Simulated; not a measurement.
# C2PtRb2, PBE: a self-consistent calculation at fixed positions

Program: an electronic-structure code (development build), plane waves with its own PAW datasets. The cell is strained, with displaced atoms. It was generated, and needn't be a real material.

## Input

Lengths are in Å, energies in eV and positions fractional. Keys for the starting density, mixing and convergence are left out.

```yaml
crystal:
  lattice:
    - [5.335095, 8.7e-05, 0.001804]
    - [-2.667473, 4.624749, -2.0e-05]
    - [0.001756, 0.000991, 5.196536]
  atoms:
    - { symbol: C, position: [0.984358, 0.971923, 0.374608] }
    - { symbol: C, position: [0.017649, 0.980401, 0.612622] }
    - { symbol: Pt, position: [0.980991, 0.983065, 0.006859] }
    - { symbol: Rb, position: [0.324968, 0.664466, 0.287017] }
    - { symbol: Rb, position: [0.638092, 0.31212, 0.745486] }
kpoints:
  mp_grid: { grid: [4, 4, 4], shift: [0.0, 0.0, 0.5] }
magnetization:
  spin_polarized: false
scf:
  occupations: { method: fermi_dirac }
  lower_state_search: "off"
hamiltonian:
  pseudopotentials: { kind: paw }
  xc: pbe
basis:
  ecutwfc: 420
```

## Result

- Free energy: -19559.7410 eV per cell, -3911.9482 eV per atom (its zero depends on the PAW datasets)
- Energy extrapolated to zero smearing: -19559.7409 eV per cell
- Valence electrons: 44
- k-points at the start of the run: 32
- Spin: not polarised

Electrons near each atom are the smooth valence density's integral over a sphere (radii in Å: C 1.06, Pt 1.40, Rb 1.40). The spheres may overlap, only waves up to 11 Å⁻¹ are summed, and the values aren't ionic charges.

| Atom | Electrons |
|---|---|
| C 1 | 4.44 |
| C 2 | 4.33 |
| Pt 3 | 17.29 |
| Rb 4 | 7.48 |
| Rb 5 | 7.48 |

Long-wave Fourier components of the smooth valence density, as its integral over the cell times exp(-iG·r), in electrons:

| h k l | d, Å | Re | Im |
|---|---|---|---|
| 0 0 1 | 5.197 | 8.49 | -0.67 |
| 0 1 0 | 4.625 | 15.4 | 2.11 |
| 1 0 0 | 4.622 | 14.1 | 0.90 |
| 1 -1 0 | 4.621 | 14.8 | -1.08 |
| 0 1 1 | 3.455 | 17.7 | -0.22 |
| 1 0 1 | 3.455 | 1.21 | 0.73 |
| 0 1 -1 | 3.454 | 0.02 | -0.06 |
| 1 -1 1 | 3.454 | 17.7 | -0.49 |
| 1 -1 -1 | 3.453 | 0.28 | 0.40 |
| 1 0 -1 | 3.452 | 16.4 | 4.10 |
| 1 1 0 | 2.670 | 20.1 | 4.01 |
| 1 -2 0 | 2.669 | 20.3 | -2.31 |
| 2 -1 0 | 2.667 | 20.2 | 1.72 |
| 0 0 2 | 2.598 | 3.34 | 0.48 |

This state isn't known to be the ground state.
